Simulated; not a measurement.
# Fe4Si2O8, r2SCAN: a self-consistent calculation at fixed positions

Program: an electronic-structure code (development build), plane waves with its own PAW datasets. The cell matches entry 9005824 of the Crystallography Open Database, at 1.049 times its volume per atom.

## Input

Lengths are in Å, energies in eV and positions fractional. Keys for the starting density, mixing and convergence are left out.

```yaml
crystal:
  lattice:
    - [0.0, 4.19829486, 4.19829486]
    - [4.19829486, 0.0, 4.19829486]
    - [4.19829486, 4.19829486, 0.0]
  atoms:
    - { symbol: Fe, position: [0.625, 0.625, 0.625] }
    - { symbol: Fe, position: [0.125, 0.625, 0.625] }
    - { symbol: Fe, position: [0.625, 0.625, 0.125] }
    - { symbol: Fe, position: [0.625, 0.125, 0.625] }
    - { symbol: Si, position: [0.0, 0.0, 0.0] }
    - { symbol: Si, position: [0.25, 0.25, 0.25] }
    - { symbol: O, position: [0.3658, 0.3658, 0.3658] }
    - { symbol: O, position: [0.3474, 0.8842, 0.8842] }
    - { symbol: O, position: [0.3658, 0.3658, 0.9026] }
    - { symbol: O, position: [0.8842, 0.3474, 0.8842] }
    - { symbol: O, position: [0.9026, 0.3658, 0.3658] }
    - { symbol: O, position: [0.8842, 0.8842, 0.8842] }
    - { symbol: O, position: [0.3658, 0.9026, 0.3658] }
    - { symbol: O, position: [0.8842, 0.8842, 0.3474] }
kpoints:
  mp_grid: { grid: [4, 4, 4], shift: [0.0, 0.0, 0.0] }
magnetization:
  spin_polarized: false
scf:
  occupations: { method: fermi_dirac }
  lower_state_search: "off"
hamiltonian:
  pseudopotentials: { kind: paw }
  xc: r2scan
basis:
  ecutwfc: 500
```

## Result

- Free energy: -23770.1036 eV per cell, -1697.8645 eV per atom (its zero depends on the PAW datasets)
- Energy extrapolated to zero smearing: -23770.0986 eV per cell
- Valence electrons: 120
- k-points at the start of the run: 8
- Spin: not polarised

Electrons near each atom are the smooth valence density's integral over a sphere (radii in Å: Fe 1.40, Si 1.40, O 0.95). The spheres may overlap, only waves up to 11 Å⁻¹ are summed, and the values aren't ionic charges.

| Atom | Electrons |
|---|---|
| Fe 1 | 15.36 |
| Fe 2 | 15.36 |
| Fe 3 | 15.36 |
| Fe 4 | 15.36 |
| Si 5 | 6.20 |
| Si 6 | 6.20 |
| O 7 | 5.79 |
| O 8 | 5.79 |
| O 9 | 5.79 |
| O 10 | 5.79 |
| O 11 | 5.79 |
| O 12 | 5.79 |
| O 13 | 5.79 |
| O 14 | 5.79 |

Long-wave Fourier components of the smooth valence density, as its integral over the cell times exp(-iG·r), in electrons:

| h k l | d, Å | Re | Im |
|---|---|---|---|
| 0 0 1 | 4.848 | -14.6 | 14.6 |
| 0 1 0 | 4.848 | -14.6 | 14.6 |
| 1 0 0 | 4.848 | -14.6 | 14.6 |
| 1 1 1 | 4.848 | -14.6 | -14.6 |
| 0 1 -1 | 2.969 | 2.12 | 0.00 |
| 1 0 -1 | 2.969 | 2.12 | 0.00 |
| 1 1 2 | 2.969 | 2.12 | 0.00 |
| 1 2 1 | 2.969 | 2.12 | 0.00 |
| 1 -1 0 | 2.969 | 2.12 | 0.00 |
| 2 1 1 | 2.969 | 2.12 | 0.00 |
| 0 1 2 | 2.532 | 15.6 | 15.6 |
| 0 2 1 | 2.532 | 15.6 | 15.6 |
| 1 0 2 | 2.532 | 15.6 | 15.6 |
| 1 1 -1 | 2.532 | 15.6 | -15.6 |

This state isn't known to be the ground state.
